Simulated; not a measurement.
# ZrCs2Cl6, PBEsol: a self-consistent calculation at fixed positions

Program: an electronic-structure code (development build), plane waves with its own PAW datasets. The cell matches entry 8104053 of the Crystallography Open Database, at 0.969 times its volume per atom.

## Input

Lengths are in Å, energies in eV and positions fractional. Keys for the starting density, mixing and convergence are left out.

```yaml
crystal:
  lattice:
    - [0.0, 5.15881543, 5.15881543]
    - [5.15881543, 0.0, 5.15881543]
    - [5.15881543, 5.15881543, 0.0]
  atoms:
    - { symbol: Zr, position: [0.0, 0.0, 0.0] }
    - { symbol: Cs, position: [0.25, 0.25, 0.25] }
    - { symbol: Cs, position: [0.75, 0.75, 0.75] }
    - { symbol: Cl, position: [0.765, 0.235, 0.235] }
    - { symbol: Cl, position: [0.235, 0.765, 0.235] }
    - { symbol: Cl, position: [0.235, 0.765, 0.765] }
    - { symbol: Cl, position: [0.765, 0.235, 0.765] }
    - { symbol: Cl, position: [0.235, 0.235, 0.765] }
    - { symbol: Cl, position: [0.765, 0.765, 0.235] }
kpoints:
  mp_grid: { grid: [3, 3, 3], shift: [0.0, 0.0, 0.0] }
magnetization:
  spin_polarized: false
scf:
  occupations: { method: fermi_dirac }
  lower_state_search: "off"
hamiltonian:
  pseudopotentials: { kind: paw }
  xc: pbesol
basis:
  ecutwfc: 420
```

## Result

- Free energy: -21683.1791 eV per cell, -2409.2421 eV per atom (its zero depends on the PAW datasets)
- Energy extrapolated to zero smearing: -21683.1791 eV per cell
- Valence electrons: 72
- k-points at the start of the run: 4
- Spin: not polarised

Electrons near each atom are the smooth valence density's integral over a sphere (radii in Å: Zr 1.40, Cs 1.40, Cl 1.28). The spheres may overlap, only waves up to 11 Å⁻¹ are summed, and the values aren't ionic charges.

| Atom | Electrons |
|---|---|
| Zr 1 | 10.15 |
| Cs 2 | 6.68 |
| Cs 3 | 6.68 |
| Cl 4 | 6.24 |
| Cl 5 | 6.24 |
| Cl 6 | 6.24 |
| Cl 7 | 6.24 |
| Cl 8 | 6.24 |
| Cl 9 | 6.24 |

Long-wave Fourier components of the smooth valence density, as its integral over the cell times exp(-iG·r), in electrons:

| h k l | d, Å | Re | Im |
|---|---|---|---|
| 0 0 1 | 5.957 | 12.9 | 0.00 |
| 0 1 0 | 5.957 | 12.9 | 0.00 |
| 1 0 0 | 5.957 | 12.9 | 0.00 |
| 1 1 1 | 5.957 | 12.9 | 0.00 |
| 0 1 1 | 5.159 | 8.49 | 0.00 |
| 1 0 1 | 5.159 | 8.49 | 0.00 |
| 1 1 0 | 5.159 | 8.49 | 0.00 |
| 0 1 -1 | 3.648 | 6.82 | 0.00 |
| 1 0 -1 | 3.648 | 6.82 | 0.00 |
| 1 1 2 | 3.648 | 6.82 | 0.00 |
| 1 -1 0 | 3.648 | 6.82 | 0.00 |
| 1 2 1 | 3.648 | 6.82 | 0.00 |
| 2 1 1 | 3.648 | 6.82 | 0.00 |
| 0 1 2 | 3.111 | 5.33 | 0.00 |

This state isn't known to be the ground state.
